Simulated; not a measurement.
# ThAg2, PBEsol: a self-consistent calculation at fixed positions

Program: an electronic-structure code (development build), plane waves with its own PAW datasets. The cell is a known structure type with other elements put in, then strained and with its atoms displaced. It was generated, and needn't be a real material.

## Input

Lengths are in Å, energies in eV and positions fractional. Keys for the starting density, mixing and convergence are left out.

```yaml
crystal:
  lattice:
    - [2.369614, 3.908844, 0.099394]
    - [-2.316327, 3.878078, 0.176383]
    - [-0.060932, 0.126012, 3.793059]
  atoms:
    - { symbol: Th, position: [0.954984, 0.108756, 0.994024] }
    - { symbol: Ag, position: [0.304386, 0.369783, 0.525871] }
    - { symbol: Ag, position: [0.643828, 0.655629, 0.487404] }
kpoints:
  mp_grid: { grid: [5, 5, 5], shift: [0.0, 0.0, 0.0] }
magnetization:
  spin_polarized: false
scf:
  occupations: { method: fermi_dirac }
  lower_state_search: "off"
hamiltonian:
  pseudopotentials: { kind: paw }
  xc: pbesol
basis:
  ecutwfc: 420
```

## Result

- Free energy: -28100.2435 eV per cell, -9366.7478 eV per atom (its zero depends on the PAW datasets)
- Energy extrapolated to zero smearing: -28100.1997 eV per cell
- Valence electrons: 50
- k-points at the start of the run: 63
- Spin: not polarised

Electrons near each atom are the smooth valence density's integral over a sphere (radii in Å: Th 1.40, Ag 1.40). The spheres may overlap, only waves up to 11 Å⁻¹ are summed, and the values aren't ionic charges.

| Atom | Electrons |
|---|---|
| Th 1 | 8.52 |
| Ag 2 | 18.34 |
| Ag 3 | 18.36 |

Long-wave Fourier components of the smooth valence density, as the integral over the cell of the density times exp(-iG·r), in electrons:

| h k l | d, Å | Re | Im |
|---|---|---|---|
| 1 0 0 | 4.039 | -8.42 | -0.63 |
| 0 1 0 | 3.985 | -13.9 | -2.37 |
| 1 1 0 | 3.886 | -5.92 | -3.23 |
| 0 0 1 | 3.785 | -23.3 | 1.43 |
| 0 1 1 | 2.836 | 19.7 | -4.05 |
| 1 1 1 | 2.810 | 9.48 | -0.88 |
| 1 0 1 | 2.772 | 16.7 | 2.64 |
| 1 0 -1 | 2.752 | 11.6 | 2.54 |
| 0 1 -1 | 2.661 | 14.1 | -2.31 |
| 1 1 -1 | 2.623 | 13.5 | 0.23 |
| 1 -1 0 | 2.342 | 20.3 | 6.37 |
| 2 1 0 | 2.282 | 20.6 | 4.49 |
| 1 2 0 | 2.253 | 19.2 | -1.45 |
| 1 -1 -1 | 2.022 | -14.7 | -3.58 |

This state isn't known to be the ground state.
